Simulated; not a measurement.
# Be2K2O2, r2SCAN: a self-consistent calculation at fixed positions

Program: an electronic-structure code (development build), plane waves with its own PAW datasets. The cell is a known structure type with other elements put in, at an estimated volume. It was generated, and needn't be a real material.

## Input

Lengths are in Å, energies in eV and positions fractional. Keys for the starting density, mixing and convergence are left out.

```yaml
crystal:
  lattice:
    - [0.0, 3.225301, 0.0]
    - [5.731791, -1.612651, 0.0]
    - [1.590222, 0.0, -5.368501]
  atoms:
    - { symbol: Be, position: [0.362, 0.724, 0.851] }
    - { symbol: Be, position: [0.638, 0.276, 0.149] }
    - { symbol: K, position: [0.128, 0.256, 0.654] }
    - { symbol: K, position: [0.872, 0.744, 0.346] }
    - { symbol: O, position: [0.748, 0.496, 0.76] }
    - { symbol: O, position: [0.252, 0.504, 0.24] }
kpoints:
  mp_grid: { grid: [6, 4, 4], shift: [0.5, 0.0, 0.0] }
magnetization:
  spin_polarized: false
scf:
  occupations: { method: fermi_dirac, width: 0.0317 }
  lower_state_search: "off"
hamiltonian:
  pseudopotentials: { kind: paw }
  xc: r2scan
basis:
  ecutwfc: 500
```

## Result

- Free energy: -4405.5651 eV per cell, -734.2608 eV per atom (its zero depends on the PAW datasets)
- Energy extrapolated to zero smearing: -4405.5615 eV per cell
- Valence electrons: 34
- k-points at the start of the run: 48
- Spin: not polarised

Electrons near each atom are the smooth valence density's integral over a sphere (radii in Å: Be 1.31, K 1.40, O 0.95). The spheres may overlap, only waves up to 11 Å⁻¹ are summed, and the values aren't ionic charges.

| Atom | Electrons |
|---|---|
| Be 1 | 1.22 |
| Be 2 | 1.22 |
| K 3 | 8.11 |
| K 4 | 8.11 |
| O 5 | 5.59 |
| O 6 | 5.59 |

Long-wave Fourier components of the smooth valence density, as its integral over the cell times exp(-iG·r), in electrons:

| h k l | d, Å | Re | Im |
|---|---|---|---|
| 0 1 0 | 5.496 | -12.2 | 0.00 |
| 0 0 1 | 5.369 | -6.06 | 0.00 |
| 0 1 1 | 4.538 | 9.24 | 0.00 |
| 0 1 -1 | 3.389 | -9.03 | 0.00 |
| 1 0 0 | 3.095 | 6.53 | 0.00 |
| 1 -1 0 | 3.095 | 6.53 | 0.00 |
| 0 2 1 | 2.788 | 4.71 | 0.00 |
| 1 0 1 | 2.779 | -6.66 | 0.00 |
| 1 -1 -1 | 2.779 | -6.66 | 0.00 |
| 0 2 0 | 2.748 | -1.16 | 0.00 |
| 0 1 2 | 2.738 | -0.61 | 0.00 |
| 0 0 2 | 2.684 | -11.8 | 0.00 |
| 1 0 -1 | 2.593 | -0.99 | 0.00 |
| 1 -1 1 | 2.593 | -0.99 | 0.00 |

This state isn't known to be the ground state.
